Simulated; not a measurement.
# EuCo2Al8, PBE: a self-consistent calculation at fixed positions

Program: an electronic-structure code (development build), plane waves with its own PAW datasets. The cell is a crystal's, with a point defect. It was generated, and needn't be a real material.

## Input

Lengths are in Å, energies in eV and positions fractional. Keys for the starting density, mixing and convergence are left out.

```yaml
crystal:
  lattice:
    - [7.802168, 0.044616, -0.137744]
    - [-3.862445, 6.534035, 0.063503]
    - [-0.068268, -0.003073, 3.765875]
  atoms:
    - { symbol: Eu, position: [0.990537, 0.006719, 0.006183] }
    - { symbol: Co, position: [0.333754, 0.67572, 0.022499] }
    - { symbol: Co, position: [0.679399, 0.339201, 0.022676] }
    - { symbol: Al, position: [0.518531, 0.022925, 0.999632] }
    - { symbol: Al, position: [0.011124, 0.502432, 0.999008] }
    - { symbol: Al, position: [0.211322, 0.424825, 0.499589] }
    - { symbol: Al, position: [0.765825, 0.184106, 0.508273] }
    - { symbol: Al, position: [0.574864, 0.784685, 0.514653] }
    - { symbol: Al, position: [0.794064, 0.562544, 0.511559] }
    - { symbol: Al, position: [0.187328, 0.784805, 0.494545] }
    - { symbol: Al, position: [0.411631, 0.181735, 0.441692] }
kpoints:
  mp_grid: { grid: [3, 3, 5], shift: [0.5, 0.0, 0.5] }
magnetization:
  spin_polarized: false
scf:
  occupations: { method: fermi_dirac }
  lower_state_search: "off"
hamiltonian:
  pseudopotentials: { kind: paw }
  xc: pbe
basis:
  ecutwfc: 420
```

## Result

- Free energy: -23313.8333 eV per cell, -2119.4394 eV per atom (its zero depends on the PAW datasets)
- Energy extrapolated to zero smearing: -23313.3669 eV per cell
- Valence electrons: 75
- k-points at the start of the run: 23
- Spin: not polarised

Electrons near each atom are the smooth valence density's integral over a sphere (radii in Å: Eu 1.40, Co 1.39, Al 1.40). The spheres may overlap, only waves up to 11 Å⁻¹ are summed, and the values aren't ionic charges.

| Atom | Electrons |
|---|---|
| Eu 1 | 14.71 |
| Co 2 | 17.17 |
| Co 3 | 17.32 |
| Al 4 | 2.88 |
| Al 5 | 2.69 |
| Al 6 | 2.17 |
| Al 7 | 2.42 |
| Al 8 | 2.18 |
| Al 9 | 2.27 |
| Al 10 | 2.32 |
| Al 11 | 2.20 |

Long-wave Fourier components of the smooth valence density, as its integral over the cell times exp(-iG·r), in electrons:

| h k l | d, Å | Re | Im |
|---|---|---|---|
| 1 0 0 | 6.737 | -1.78 | 1.59 |
| 1 -1 0 | 6.668 | -9.15 | 1.18 |
| 0 1 0 | 6.556 | -2.22 | -0.05 |
| 2 -1 0 | 3.899 | 39.0 | 0.42 |
| 1 1 0 | 3.832 | 36.6 | -1.60 |
| 1 -2 0 | 3.794 | 38.6 | 2.75 |
| 0 0 1 | 3.764 | 35.1 | -4.66 |
| 2 0 0 | 3.368 | -4.94 | 1.89 |
| 2 -2 0 | 3.334 | -1.22 | 2.44 |
| 1 0 -1 | 3.331 | -1.28 | -0.43 |
| 1 -1 -1 | 3.321 | -4.39 | -0.58 |
| 0 2 0 | 3.278 | -3.17 | -0.29 |
| 0 1 -1 | 3.266 | -2.09 | -1.35 |
| 0 1 1 | 3.262 | -2.54 | 1.29 |

This state isn't known to be the ground state.
